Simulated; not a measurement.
# CuBr, r2SCAN: a self-consistent calculation at fixed positions

Program: an electronic-structure code (development build), plane waves with its own PAW datasets. The cell matches entry 1541526 of the Crystallography Open Database, at 1.000 times its volume per atom.

## Input

Lengths are in Å, energies in eV and positions fractional. Keys for the starting density, mixing and convergence are left out.

```yaml
crystal:
  lattice:
    - [0.0, 2.841867, 2.841867]
    - [2.841867, 0.0, 2.841867]
    - [2.841867, 2.841867, 0.0]
  atoms:
    - { symbol: Cu, position: [0.0, 0.0, 0.0] }
    - { symbol: Br, position: [0.25, 0.25, 0.25] }
kpoints:
  mp_grid: { grid: [6, 6, 6], shift: [0.0, 0.0, 0.0] }
magnetization:
  spin_polarized: false
scf:
  occupations: { method: tetrahedron }
  lower_state_search: "off"
hamiltonian:
  pseudopotentials: { kind: paw }
  xc: r2scan
basis:
  ecutwfc: 500
```

## Result

- Free energy: -9424.7542 eV per cell, -4712.3771 eV per atom (its zero depends on the PAW datasets)
- Valence electrons: 26
- k-points at the start of the run: 16
- Spin: not polarised

Electrons near each atom are the smooth valence density's integral over a sphere (radii in Å: Cu 1.40, Br 1.40). The spheres may overlap, only waves up to 11 Å⁻¹ are summed, and the values aren't ionic charges.

| Atom | Electrons |
|---|---|
| Cu 1 | 18.46 |
| Br 2 | 6.25 |

Long-wave Fourier components of the smooth valence density, as its integral over the cell times exp(-iG·r), in electrons:

| h k l | d, Å | Re | Im |
|---|---|---|---|
| 0 0 1 | 3.281 | 15.2 | -3.30 |
| 0 1 0 | 3.281 | 15.2 | -3.30 |
| 1 0 0 | 3.281 | 15.2 | -3.30 |
| 1 1 1 | 3.281 | 15.2 | 3.30 |
| 0 1 1 | 2.842 | 11.7 | 0.00 |
| 1 0 1 | 2.842 | 11.7 | 0.00 |
| 1 1 0 | 2.842 | 11.7 | 0.00 |
| 0 1 -1 | 2.010 | 12.3 | 0.00 |
| 1 0 -1 | 2.010 | 12.3 | 0.00 |
| 1 1 2 | 2.010 | 12.3 | 0.00 |
| 1 2 1 | 2.010 | 12.3 | 0.00 |
| 1 -1 0 | 2.010 | 12.3 | 0.00 |
| 2 1 1 | 2.010 | 12.3 | 0.00 |
| 1 1 -1 | 1.714 | 10.0 | -0.17 |

This state isn't known to be the ground state.
